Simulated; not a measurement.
# O4K2Ni2, r2SCAN +U: a self-consistent calculation at fixed positions

Program: an electronic-structure code (development build), plane waves with its own PAW datasets. The cell is a known structure type with other elements put in, then strained and with its atoms displaced. It was generated, and needn't be a real material.

## Input

Lengths are in Å, energies in eV and positions fractional. Keys for the starting density, mixing and convergence are left out.

```yaml
crystal:
  lattice:
    - [3.920494, -0.016929, 0.027357]
    - [-0.016929, 3.833947, 0.02643]
    - [0.056766, 0.054844, 7.660098]
  atoms:
    - { symbol: O, position: [0.73618, 0.254859, 0.001612], spin: 0.0 }
    - { symbol: O, position: [0.249142, 0.721528, 0.992652], spin: 0.0 }
    - { symbol: K, position: [0.21684, 0.262485, 0.651168], spin: 0.0 }
    - { symbol: K, position: [0.748045, 0.745237, 0.343161], spin: 0.0 }
    - { symbol: Ni, position: [0.245348, 0.226759, 0.073741], spin: 2.0 }
    - { symbol: Ni, position: [0.777764, 0.781704, 0.927559], spin: 2.0 }
    - { symbol: O, position: [0.224586, 0.249453, 0.331821], spin: 0.0 }
    - { symbol: O, position: [0.752033, 0.740345, 0.693303], spin: 0.0 }
kpoints:
  mp_grid: { grid: [5, 5, 3], shift: [0.0, 0.0, 0.5] }
magnetization:
  spin_polarized: true
scf:
  occupations: { method: fermi_dirac, width: 0.0189 }
hamiltonian:
  pseudopotentials: { kind: paw }
  xc: r2scan
  hubbard:
    projectors: all-electron-ortho-atomic
    sites: [{ species: Ni, l: d, u_eff: 5.99 }]
total_charge: 2
basis:
  ecutwfc: 500
```

## Result

- Free energy: -17056.8512 eV per cell, -2132.1064 eV per atom (its zero depends on the PAW datasets)
- Energy extrapolated to zero smearing: -17056.8488 eV per cell
- Valence electrons: 76
- k-points at the start of the run: 38
- Spin: collinear
- Total spin moment of the cell: about 6.0 μB

Electrons near each atom are the smooth valence density's integral over a sphere (radii in Å: O 0.95, K 1.40, Ni 1.38). The spheres may overlap, only waves up to 11 Å⁻¹ are summed, and the values aren't ionic charges. The spin moments are the program's own, from other spheres that don't overlap.

| Atom | Electrons | Spin moment, μB |
|---|---|---|
| O 1 | 5.59 | -0.16 |
| O 2 | 5.59 | -0.23 |
| K 3 | 7.84 | 0.01 |
| K 4 | 7.79 | 0.02 |
| Ni 5 | 17.51 | 1.70 |
| Ni 6 | 17.91 | 1.73 |
| O 7 | 5.30 | 1.14 |
| O 8 | 5.32 | 1.13 |

Long-wave Fourier components of the smooth valence density, as its integral over the cell times exp(-iG·r), in electrons:

| h k l | d, Å | Re | Im |
|---|---|---|---|
| 0 0 1 | 7.659 | 28.0 | 0.29 |
| 1 0 0 | 3.920 | 4.65 | -0.04 |
| 0 1 0 | 3.833 | 3.03 | -0.29 |
| 0 0 2 | 3.829 | 17.2 | 1.07 |
| 1 0 1 | 3.510 | -10.4 | 1.91 |
| 1 0 -1 | 3.469 | 12.6 | -0.76 |
| 0 1 1 | 3.448 | -7.96 | 0.48 |
| 0 1 -1 | 3.409 | 15.5 | 0.93 |
| 1 0 2 | 2.759 | -21.7 | -0.27 |
| 1 -1 0 | 2.753 | 34.6 | 0.65 |
| 1 1 0 | 2.729 | -33.3 | 1.81 |
| 0 1 2 | 2.729 | -20.9 | -0.41 |
| 1 0 -2 | 2.720 | 22.7 | -2.36 |
| 0 1 -2 | 2.690 | 24.9 | -2.03 |

This state isn't known to be the ground state.
